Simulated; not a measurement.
# Ti3Pd, r2SCAN: a self-consistent calculation at fixed positions

Program: an electronic-structure code (development build), plane waves with its own PAW datasets. The cell is a known structure type with other elements put in, at an estimated volume. It was generated, and needn't be a real material.

## Input

Lengths are in Å, energies in eV and positions fractional. Keys for the starting density, mixing and convergence are left out.

```yaml
crystal:
  lattice:
    - [4.09817806, 0.0, 0.0]
    - [0.0, 4.09817806, 0.0]
    - [0.0, 0.0, 4.09817806]
  atoms:
    - { symbol: Ti, position: [0.0, 0.5, 0.5] }
    - { symbol: Ti, position: [0.5, 0.0, 0.5] }
    - { symbol: Ti, position: [0.5, 0.5, 0.0] }
    - { symbol: Pd, position: [0.0, 0.0, 0.0] }
kpoints:
  mp_grid: { grid: [5, 5, 5], shift: [0.5, 0.5, 0.5] }
magnetization:
  spin_polarized: false
scf:
  occupations: { method: fermi_dirac }
  lower_state_search: "off"
hamiltonian:
  pseudopotentials: { kind: paw }
  xc: r2scan
basis:
  ecutwfc: 500
```

## Result

- Free energy: -14499.7582 eV per cell, -3624.9396 eV per atom (its zero depends on the PAW datasets)
- Energy extrapolated to zero smearing: -14499.6564 eV per cell
- Valence electrons: 54
- k-points at the start of the run: 10
- Spin: not polarised

Electrons near each atom are the smooth valence density's integral over a sphere (radii in Å: Ti 1.40, Pd 1.40). The spheres may overlap, only waves up to 11 Å⁻¹ are summed, and the values aren't ionic charges.

| Atom | Electrons |
|---|---|
| Ti 1 | 10.82 |
| Ti 2 | 10.82 |
| Ti 3 | 10.82 |
| Pd 4 | 17.40 |

Long-wave Fourier components of the smooth valence density, as its integral over the cell times exp(-iG·r), in electrons:

| h k l | d, Å | Re | Im |
|---|---|---|---|
| 0 0 1 | 4.098 | 5.18 | 0.00 |
| 0 1 0 | 4.098 | 5.18 | 0.00 |
| 1 0 0 | 4.098 | 5.18 | 0.00 |
| 0 1 1 | 2.898 | 4.34 | 0.00 |
| 0 1 -1 | 2.898 | 4.34 | 0.00 |
| 1 0 1 | 2.898 | 4.34 | 0.00 |
| 1 0 -1 | 2.898 | 4.34 | 0.00 |
| 1 1 0 | 2.898 | 4.34 | 0.00 |
| 1 -1 0 | 2.898 | 4.34 | 0.00 |
| 1 1 1 | 2.366 | 26.6 | 0.00 |
| 1 1 -1 | 2.366 | 26.6 | 0.00 |
| 1 -1 1 | 2.366 | 26.6 | 0.00 |
| 1 -1 -1 | 2.366 | 26.6 | 0.00 |
| 0 0 2 | 2.049 | 22.4 | 0.00 |

This state isn't known to be the ground state.
